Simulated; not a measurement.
# P2SrFe2, PBE: a self-consistent calculation at fixed positions

Program: an electronic-structure code (development build), plane waves with its own PAW datasets. The cell is a known structure type with other elements put in, at an estimated volume. It was generated, and needn't be a real material.

## Input

Lengths are in Å, energies in eV and positions fractional. Keys for the starting density, mixing and convergence are left out.

```yaml
crystal:
  lattice:
    - [0.0, 3.817652, 0.0]
    - [3.817652, 0.0, 0.0]
    - [1.908826, 1.908826, -5.841188]
  atoms:
    - { symbol: P, position: [0.3525, 0.3525, 0.295] }
    - { symbol: P, position: [0.6475, 0.6475, 0.705] }
    - { symbol: Sr, position: [0.0, 0.0, 0.0] }
    - { symbol: Fe, position: [0.75, 0.25, 0.5] }
    - { symbol: Fe, position: [0.25, 0.75, 0.5] }
kpoints:
  mp_grid: { grid: [5, 5, 3], shift: [0.0, 0.0, 0.5] }
magnetization:
  spin_polarized: false
scf:
  occupations: { method: fermi_dirac }
  lower_state_search: "off"
hamiltonian:
  pseudopotentials: { kind: paw }
  xc: pbe
basis:
  ecutwfc: 420
```

## Result

- Free energy: -14020.6816 eV per cell, -2804.1363 eV per atom (its zero depends on the PAW datasets)
- Energy extrapolated to zero smearing: -14020.6228 eV per cell
- Valence electrons: 52
- k-points at the start of the run: 24
- Spin: not polarised

Electrons near each atom are the smooth valence density's integral over a sphere (radii in Å: P 1.39, Sr 1.40, Fe 1.40). The spheres may overlap, only waves up to 11 Å⁻¹ are summed, and the values aren't ionic charges.

| Atom | Electrons |
|---|---|
| P 1 | 4.98 |
| P 2 | 4.98 |
| Sr 3 | 8.06 |
| Fe 4 | 16.24 |
| Fe 5 | 16.24 |

Long-wave Fourier components of the smooth valence density, as its integral over the cell times exp(-iG·r), in electrons:

| h k l | d, Å | Re | Im |
|---|---|---|---|
| 0 0 1 | 5.841 | -23.5 | 0.00 |
| 0 1 0 | 3.629 | 2.62 | 0.00 |
| 0 1 1 | 3.629 | 2.62 | 0.00 |
| 1 0 0 | 3.629 | 2.62 | 0.00 |
| 1 0 1 | 3.629 | 2.62 | 0.00 |
| 0 0 2 | 2.921 | 24.1 | 0.00 |
| 0 1 2 | 2.726 | 6.67 | 0.00 |
| 0 1 -1 | 2.726 | 6.67 | 0.00 |
| 1 0 2 | 2.726 | 6.67 | 0.00 |
| 1 0 -1 | 2.726 | 6.67 | 0.00 |
| 1 1 1 | 2.700 | -14.6 | 0.00 |
| 1 -1 0 | 2.700 | -14.6 | 0.00 |
| 1 1 0 | 2.450 | 23.0 | 0.00 |
| 1 1 2 | 2.450 | 23.0 | 0.00 |

This state isn't known to be the ground state.
